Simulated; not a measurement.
# ScAs, a composed functional: a self-consistent calculation at fixed positions

Program: an electronic-structure code (development build), plane waves with its own PAW datasets. The cell is a known structure type with other elements put in, then strained and with its atoms displaced. It was generated, and needn't be a real material.

## Input

Lengths are in Å, energies in eV and positions fractional. Keys for the starting density, mixing and convergence are left out.

```yaml
crystal:
  lattice:
    - [-0.042878, 2.819539, 2.809631]
    - [2.734918, 0.022891, 2.743862]
    - [2.784858, 2.80371, -0.027049]
  atoms:
    - { symbol: Sc, position: [0.522188, 0.491335, 0.450667] }
    - { symbol: As, position: [0.979243, 0.02722, 0.992373] }
kpoints:
  mp_grid: { grid: [6, 6, 6], shift: [0.0, 0.5, 0.0] }
magnetization:
  spin_polarized: false
scf:
  occupations: { method: fermi_dirac }
  lower_state_search: "off"
hamiltonian:
  pseudopotentials: { kind: paw }
  xc:
    exchange: { pbe: { weight: 1.0, kappa: 0.969, mu: 0.1257 } }
    correlation: lda
basis:
  ecutwfc: 420
```

## Result

- Free energy: -6979.4207 eV per cell, -3489.7103 eV per atom (its zero depends on the PAW datasets)
- Energy extrapolated to zero smearing: -6979.4171 eV per cell
- Valence electrons: 26
- k-points at the start of the run: 108
- Spin: not polarised

Electrons near each atom are the smooth valence density's integral over a sphere (radii in Å: Sc 1.40, As 1.40). The spheres may overlap, only waves up to 11 Å⁻¹ are summed, and the values aren't ionic charges.

| Atom | Electrons |
|---|---|
| Sc 1 | 9.51 |
| As 2 | 14.27 |

Long-wave Fourier components of the smooth valence density, as its integral over the cell times exp(-iG·r), in electrons:

| h k l | d, Å | Re | Im |
|---|---|---|---|
| 1 0 0 | 3.270 | 3.96 | 2.36 |
| 0 0 1 | 3.246 | 4.28 | -1.56 |
| 1 1 1 | 3.203 | 4.12 | -1.42 |
| 0 1 0 | 3.169 | 3.78 | -2.17 |
| 1 0 1 | 2.800 | 15.4 | 2.72 |
| 1 1 0 | 2.789 | 15.5 | -0.89 |
| 0 1 1 | 2.780 | 15.0 | 0.90 |
| 1 0 -1 | 2.003 | 10.8 | -1.18 |
| 2 1 1 | 1.990 | 11.1 | 1.32 |
| 1 1 2 | 1.976 | 10.5 | 2.43 |
| 1 -1 0 | 1.970 | 10.6 | 1.31 |
| 0 1 -1 | 1.962 | 10.7 | -2.53 |
| 1 2 1 | 1.937 | 10.5 | -0.05 |
| 2 1 0 | 1.704 | 2.79 | 1.26 |

This state isn't known to be the ground state.
